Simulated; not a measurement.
# Cs2CaVCl6, r2SCAN: a self-consistent calculation at fixed positions

Program: an electronic-structure code (development build), plane waves with its own PAW datasets. The cell is a known structure type with other elements put in, at an estimated volume. It was generated, and needn't be a real material.

## Input

Lengths are in Å, energies in eV and positions fractional. Keys for the starting density, mixing and convergence are left out.

```yaml
crystal:
  lattice:
    - [0.0, 5.133956, 5.133956]
    - [5.133956, 0.0, 5.133956]
    - [5.133956, 5.133956, 0.0]
  atoms:
    - { symbol: Cs, position: [0.25, 0.25, 0.25] }
    - { symbol: Cs, position: [0.75, 0.75, 0.75] }
    - { symbol: Ca, position: [0.5, 0.5, 0.5] }
    - { symbol: V, position: [0.0, 0.0, 0.0] }
    - { symbol: Cl, position: [0.23135, 0.76865, 0.76865] }
    - { symbol: Cl, position: [0.76865, 0.23135, 0.76865] }
    - { symbol: Cl, position: [0.76865, 0.23135, 0.23135] }
    - { symbol: Cl, position: [0.23135, 0.76865, 0.23135] }
    - { symbol: Cl, position: [0.76865, 0.76865, 0.23135] }
    - { symbol: Cl, position: [0.23135, 0.23135, 0.76865] }
kpoints:
  mp_grid: { grid: [3, 3, 3], shift: [0.0, 0.0, 0.0] }
magnetization:
  spin_polarized: false
scf:
  occupations: { method: cold, width: 0.1476 }
  lower_state_search: "off"
hamiltonian:
  pseudopotentials: { kind: paw }
  xc: r2scan
basis:
  ecutwfc: 500
```

## Result

- Free energy: -22631.9001 eV per cell, -2263.1900 eV per atom (its zero depends on the PAW datasets)
- Energy extrapolated to zero smearing: -22631.8769 eV per cell
- Valence electrons: 83
- k-points at the start of the run: 4
- Spin: not polarised

Electrons near each atom are the smooth valence density's integral over a sphere (radii in Å: Cs 1.40, Ca 1.40, V 1.40, Cl 1.28). The spheres may overlap, only waves up to 11 Å⁻¹ are summed, and the values aren't ionic charges.

| Atom | Electrons |
|---|---|
| Cs 1 | 6.68 |
| Cs 2 | 6.68 |
| Ca 3 | 8.39 |
| V 4 | 12.26 |
| Cl 5 | 6.30 |
| Cl 6 | 6.30 |
| Cl 7 | 6.30 |
| Cl 8 | 6.30 |
| Cl 9 | 6.30 |
| Cl 10 | 6.30 |

Long-wave Fourier components of the smooth valence density, as its integral over the cell times exp(-iG·r), in electrons:

| h k l | d, Å | Re | Im |
|---|---|---|---|
| 0 0 1 | 5.928 | 7.33 | 0.00 |
| 0 1 0 | 5.928 | 7.33 | 0.00 |
| 1 0 0 | 5.928 | 7.33 | 0.00 |
| 1 1 1 | 5.928 | 7.33 | 0.00 |
| 0 1 1 | 5.134 | 18.2 | 0.00 |
| 1 0 1 | 5.134 | 18.2 | 0.00 |
| 1 1 0 | 5.134 | 18.2 | 0.00 |
| 0 1 -1 | 3.630 | 15.5 | 0.00 |
| 1 0 -1 | 3.630 | 15.5 | 0.00 |
| 1 1 2 | 3.630 | 15.5 | 0.00 |
| 1 2 1 | 3.630 | 15.5 | 0.00 |
| 1 -1 0 | 3.630 | 15.5 | 0.00 |
| 2 1 1 | 3.630 | 15.5 | 0.00 |
| 0 1 2 | 3.096 | 1.96 | 0.00 |

This state isn't known to be the ground state.
